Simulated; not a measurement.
# Cl4Bi2Cu2S2, LC-ωPBE: a self-consistent calculation at fixed positions

Program: an electronic-structure code (development build), plane waves with its own PAW datasets. The cell is a known structure type with other elements put in, at an estimated volume. It was generated, and needn't be a real material.

## Input

Lengths are in Å, energies in eV and positions fractional. Keys for the starting density, mixing and convergence are left out.

```yaml
crystal:
  lattice:
    - [3.913512, 0.0, 0.0]
    - [1.956756, -6.756746, 0.0]
    - [0.0, 0.0, -8.696255]
  atoms:
    - { symbol: Cl, position: [0.34378, 0.31244, 0.43785] }
    - { symbol: Cl, position: [0.65622, 0.68756, 0.93785] }
    - { symbol: Cl, position: [0.65622, 0.68756, 0.56215] }
    - { symbol: Cl, position: [0.34378, 0.31244, 0.06215] }
    - { symbol: Bi, position: [0.29152, 0.41696, 0.75] }
    - { symbol: Bi, position: [0.70848, 0.58304, 0.25] }
    - { symbol: Cu, position: [0.0, 0.0, 0.5] }
    - { symbol: Cu, position: [0.0, 0.0, 0.0] }
    - { symbol: S, position: [0.91903, 0.16194, 0.75] }
    - { symbol: S, position: [0.08097, 0.83806, 0.25] }
kpoints:
  mp_grid: { grid: [3, 2, 1], shift: [0, 0, 0] }
magnetization:
  spin_polarized: false
scf:
  occupations: { method: fermi_dirac, width: 0.0593 }
hamiltonian:
  pseudopotentials: { kind: paw }
  xc: lc_wpbe
total_charge: 1
basis:
  ecutwfc: 420
```

## Result

The hybrid ran on the mesh above. Its free energy and density were then corrected to a 5×3×2 mesh, by adding the change that a PBE run showed between the two meshes.

- Free energy: -44164.6114 eV per cell, -4416.4611 eV per atom (its zero depends on the PAW datasets)
- Valence electrons: 107
- k-points at the start of the run: 4
- Spin: not polarised

Electrons near each atom are the smooth valence density's integral over a sphere (radii in Å: Cl 1.28, Bi 1.40, Cu 1.40, S 1.32). The spheres may overlap, only waves up to 11 Å⁻¹ are summed, and the values aren't ionic charges.

| Atom | Electrons |
|---|---|
| Cl 1 | 6.18 |
| Cl 2 | 6.18 |
| Cl 3 | 6.18 |
| Cl 4 | 6.18 |
| Bi 5 | 12.45 |
| Bi 6 | 12.45 |
| Cu 7 | 18.01 |
| Cu 8 | 18.01 |
| S 9 | 5.35 |
| S 10 | 5.35 |

Long-wave Fourier components of the smooth valence density, as its integral over the cell times exp(-iG·r), in electrons:

| h k l | d, Å | Re | Im |
|---|---|---|---|
| 0 1 0 | 6.757 | 9.54 | 0.00 |
| 0 1 1 | 5.335 | 11.5 | 0.00 |
| 0 1 -1 | 5.335 | -11.5 | 0.00 |
| 0 0 2 | 4.348 | 18.3 | 0.00 |
| 1 0 0 | 3.759 | 22.8 | 0.00 |
| 1 1 0 | 3.759 | 22.8 | 0.00 |
| 0 1 2 | 3.656 | 38.8 | 0.00 |
| 0 1 -2 | 3.656 | 38.8 | 0.00 |
| 1 0 1 | 3.450 | 8.69 | 0.00 |
| 1 0 -1 | 3.450 | -8.69 | 0.00 |
| 1 1 1 | 3.450 | -8.69 | 0.00 |
| 1 1 -1 | 3.450 | 8.69 | 0.00 |
| 0 2 0 | 3.378 | 24.8 | 0.00 |
| 0 2 1 | 3.149 | -5.07 | 0.00 |

This state isn't known to be the ground state.
